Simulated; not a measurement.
# Ge4Ca2Be4, r2SCAN: a self-consistent calculation at fixed positions

Program: an electronic-structure code (development build), plane waves with its own PAW datasets. The cell is a slab in vacuum. It was generated, and needn't be a real material.

## Input

Lengths are in Å, energies in eV and positions fractional. Keys for the starting density, mixing and convergence are left out.

```yaml
crystal:
  lattice:
    - [4.020652, 0.0, 0.0]
    - [0.003807, 4.025552, 0.0]
    - [0.0, 0.0, 25.78193604]
  atoms:
    - { symbol: Ge, position: [0.249491, 0.308151, 0.62289311] }
    - { symbol: Ge, position: [0.781322, 0.789566, 0.3296882] }
    - { symbol: Ca, position: [0.278852, 0.214609, 0.38275828] }
    - { symbol: Ca, position: [0.784182, 0.757412, 0.57376871] }
    - { symbol: Be, position: [0.228035, 0.207574, 0.50607183] }
    - { symbol: Be, position: [0.799714, 0.761923, 0.42767903] }
    - { symbol: Ge, position: [0.731899, 0.26695, 0.46850396] }
    - { symbol: Ge, position: [0.288883, 0.778597, 0.47560168] }
    - { symbol: Be, position: [0.726281, 0.255525, 0.6703118] }
    - { symbol: Be, position: [0.286419, 0.768995, 0.66579097] }
kpoints:
  mp_grid: { grid: [5, 5, 1], shift: [0.0, 0.5, 0.0] }
magnetization:
  spin_polarized: false
scf:
  occupations: { method: fermi_dirac }
  lower_state_search: "off"
hamiltonian:
  pseudopotentials: { kind: paw }
  xc: r2scan
efield:
  axis: 3
  dipole_correction: true
basis:
  ecutwfc: 500
```

## Result

- Free energy: -21225.3384 eV per cell, -2122.5338 eV per atom (its zero depends on the PAW datasets)
- Energy extrapolated to zero smearing: -21225.2766 eV per cell
- Valence electrons: 84
- k-points at the start of the run: 13
- Spin: not polarised

Electrons near each atom are the smooth valence density's integral over a sphere (radii in Å: Ge 1.40, Ca 1.40, Be 1.31). The spheres may overlap, only waves up to 11 Å⁻¹ are summed, and the values aren't ionic charges.

| Atom | Electrons |
|---|---|
| Ge 1 | 13.17 |
| Ge 2 | 12.59 |
| Ca 3 | 8.49 |
| Ca 4 | 8.44 |
| Be 5 | 2.42 |
| Be 6 | 2.12 |
| Ge 7 | 13.28 |
| Ge 8 | 13.36 |
| Be 9 | 1.48 |
| Be 10 | 1.60 |

Long-wave Fourier components of the smooth valence density, as its integral over the cell times exp(-iG·r), in electrons:

| h k l | d, Å | Re | Im |
|---|---|---|---|
| 0 0 1 | 25.782 | -65.9 | -6.96 |
| 0 0 2 | 12.891 | 26.4 | 7.23 |
| 0 0 3 | 8.594 | 4.47 | -2.54 |
| 0 0 4 | 6.446 | -9.70 | 1.59 |
| 0 0 5 | 5.156 | -3.09 | -10.1 |
| 0 0 6 | 4.297 | 14.9 | 23.5 |
| 0 1 0 | 4.026 | 1.87 | 0.42 |
| 1 0 0 | 4.021 | -1.41 | -0.08 |
| 0 1 1 | 3.977 | 8.02 | -4.86 |
| 0 1 -1 | 3.977 | -10.2 | 7.31 |
| 1 0 1 | 3.973 | 13.0 | 1.57 |
| 1 0 -1 | 3.973 | -8.65 | 1.97 |
| 0 1 2 | 3.843 | -7.32 | 4.84 |
| 0 1 -2 | 3.843 | 7.07 | -10.3 |

This state isn't known to be the ground state.
